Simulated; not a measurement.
# GaLa, a composed functional: a self-consistent calculation at fixed positions

Program: an electronic-structure code (development build), plane waves with its own PAW datasets. The cell is a known structure type with other elements put in, at an estimated volume. It was generated, and needn't be a real material.

## Input

Lengths are in Å, energies in eV and positions fractional. Keys for the starting density, mixing and convergence are left out.

```yaml
crystal:
  lattice:
    - [0.0, 3.035392, 3.035392]
    - [3.035392, 0.0, 3.035392]
    - [3.035392, 3.035392, 0.0]
  atoms:
    - { symbol: Ga, position: [0.0, 0.0, 0.0] }
    - { symbol: La, position: [0.25, 0.25, 0.25] }
kpoints:
  mp_grid: { grid: [5, 5, 5], shift: [0.0, 0.0, 0.0] }
magnetization:
  spin_polarized: false
scf:
  occupations: { method: fermi_dirac }
  lower_state_search: "off"
hamiltonian:
  pseudopotentials: { kind: paw }
  xc: { exchange: { b88: 0.69, rpbe: 0.31 }, correlation: pbe }
basis:
  ecutwfc: 420
```

## Result

- Free energy: -10059.5066 eV per cell, -5029.7533 eV per atom (its zero depends on the PAW datasets)
- Energy extrapolated to zero smearing: -10059.4567 eV per cell
- Valence electrons: 24
- k-points at the start of the run: 10
- Spin: not polarised

Electrons near each atom are the smooth valence density's integral over a sphere (radii in Å: Ga 1.40, La 1.40). The spheres may overlap, only waves up to 11 Å⁻¹ are summed, and the values aren't ionic charges.

| Atom | Electrons |
|---|---|
| Ga 1 | 12.43 |
| La 2 | 8.54 |

Long-wave Fourier components of the smooth valence density, as its integral over the cell times exp(-iG·r), in electrons:

| h k l | d, Å | Re | Im |
|---|---|---|---|
| 0 0 1 | 3.505 | 9.89 | -5.02 |
| 0 1 0 | 3.505 | 9.89 | -5.02 |
| 1 0 0 | 3.505 | 9.89 | -5.02 |
| 1 1 1 | 3.505 | 9.89 | 5.02 |
| 0 1 1 | 3.035 | 5.02 | 0.00 |
| 1 0 1 | 3.035 | 5.02 | 0.00 |
| 1 1 0 | 3.035 | 5.02 | 0.00 |
| 1 2 1 | 2.146 | 9.12 | 0.00 |
| 2 1 1 | 2.146 | 9.12 | 0.00 |
| 0 1 -1 | 2.146 | 9.12 | 0.00 |
| 1 0 -1 | 2.146 | 9.12 | 0.00 |
| 1 1 2 | 2.146 | 9.12 | 0.00 |
| 1 -1 0 | 2.146 | 9.12 | 0.00 |
| 0 1 2 | 1.830 | 6.37 | 0.90 |

This state isn't known to be the ground state.
